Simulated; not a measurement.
# SnCoS4Cu2, r2SCAN: a self-consistent calculation at fixed positions

Program: an electronic-structure code (development build), plane waves with its own PAW datasets. The cell matches entry 1533607 of the Crystallography Open Database, at 1.007 times its volume per atom.

## Input

Lengths are in Å, energies in eV and positions fractional. Keys for the starting density, mixing and convergence are left out.

```yaml
crystal:
  lattice:
    - [-2.70372353, 2.70372353, 5.40634464]
    - [2.70372353, -2.70372353, 5.40634464]
    - [2.70372353, 2.70372353, -5.40634464]
  atoms:
    - { symbol: Sn, position: [0.5, 0.5, 0.0] }
    - { symbol: Co, position: [0.0, 0.0, 0.0] }
    - { symbol: S, position: [0.3753, 0.3753, 0.4842] }
    - { symbol: S, position: [0.6247, 0.1089, 0.0] }
    - { symbol: S, position: [0.8911, 0.8911, 0.5158] }
    - { symbol: S, position: [0.1089, 0.6247, 0.0] }
    - { symbol: Cu, position: [0.75, 0.25, 0.5] }
    - { symbol: Cu, position: [0.25, 0.75, 0.5] }
kpoints:
  mp_grid: { grid: [4, 4, 5], shift: [0.0, 0.0, 0.0] }
magnetization:
  spin_polarized: true
scf:
  occupations: { method: methfessel_paxton, width: 0.1578 }
hamiltonian:
  pseudopotentials: { kind: paw }
  xc: r2scan
basis:
  ecutwfc: 500
```

## Result

- Free energy: -28059.5985 eV per cell, -3507.4498 eV per atom (its zero depends on the PAW datasets)
- Energy extrapolated to zero smearing: -28059.5988 eV per cell
- Valence electrons: 93
- k-points at the start of the run: 27
- Spin: collinear
- Total spin moment of the cell: about 3.0 μB

Electrons near each atom are the smooth valence density's integral over a sphere (radii in Å: Sn 1.40, Co 1.39, S 1.32, Cu 1.40). The spheres may overlap, only waves up to 11 Å⁻¹ are summed, and the values aren't ionic charges. The spin moments are the program's own, from other spheres that don't overlap.

| Atom | Electrons | Spin moment, μB |
|---|---|---|
| Sn 1 | 12.32 | 0.01 |
| Co 2 | 16.38 | 2.34 |
| S 3 | 5.48 | 0.06 |
| S 4 | 5.48 | 0.06 |
| S 5 | 5.48 | 0.06 |
| S 6 | 5.48 | 0.06 |
| Cu 7 | 18.81 | 0.08 |
| Cu 8 | 18.81 | 0.08 |

Long-wave Fourier components of the smooth valence density, as its integral over the cell times exp(-iG·r), in electrons:

| h k l | d, Å | Re | Im |
|---|---|---|---|
| 1 1 -1 | 5.406 | -10.0 | 0.00 |
| 0 1 0 | 4.836 | 4.56 | 0.00 |
| 0 1 -1 | 4.836 | 4.56 | 0.00 |
| 1 0 0 | 4.836 | 4.56 | 0.00 |
| 1 0 -1 | 4.836 | 4.56 | 0.00 |
| 0 0 1 | 3.824 | -8.58 | 0.00 |
| 1 -1 0 | 3.824 | -8.58 | 0.00 |
| 0 2 -1 | 3.122 | 50.7 | -11.2 |
| 1 1 0 | 3.122 | 50.7 | 11.2 |
| 1 1 -2 | 3.122 | 50.7 | 11.2 |
| 2 0 -1 | 3.122 | 50.7 | -11.2 |
| 1 2 -2 | 2.999 | 4.05 | 0.00 |
| 1 2 -1 | 2.999 | 4.05 | 0.00 |
| 2 1 -2 | 2.999 | 4.05 | 0.00 |

This state isn't known to be the ground state.
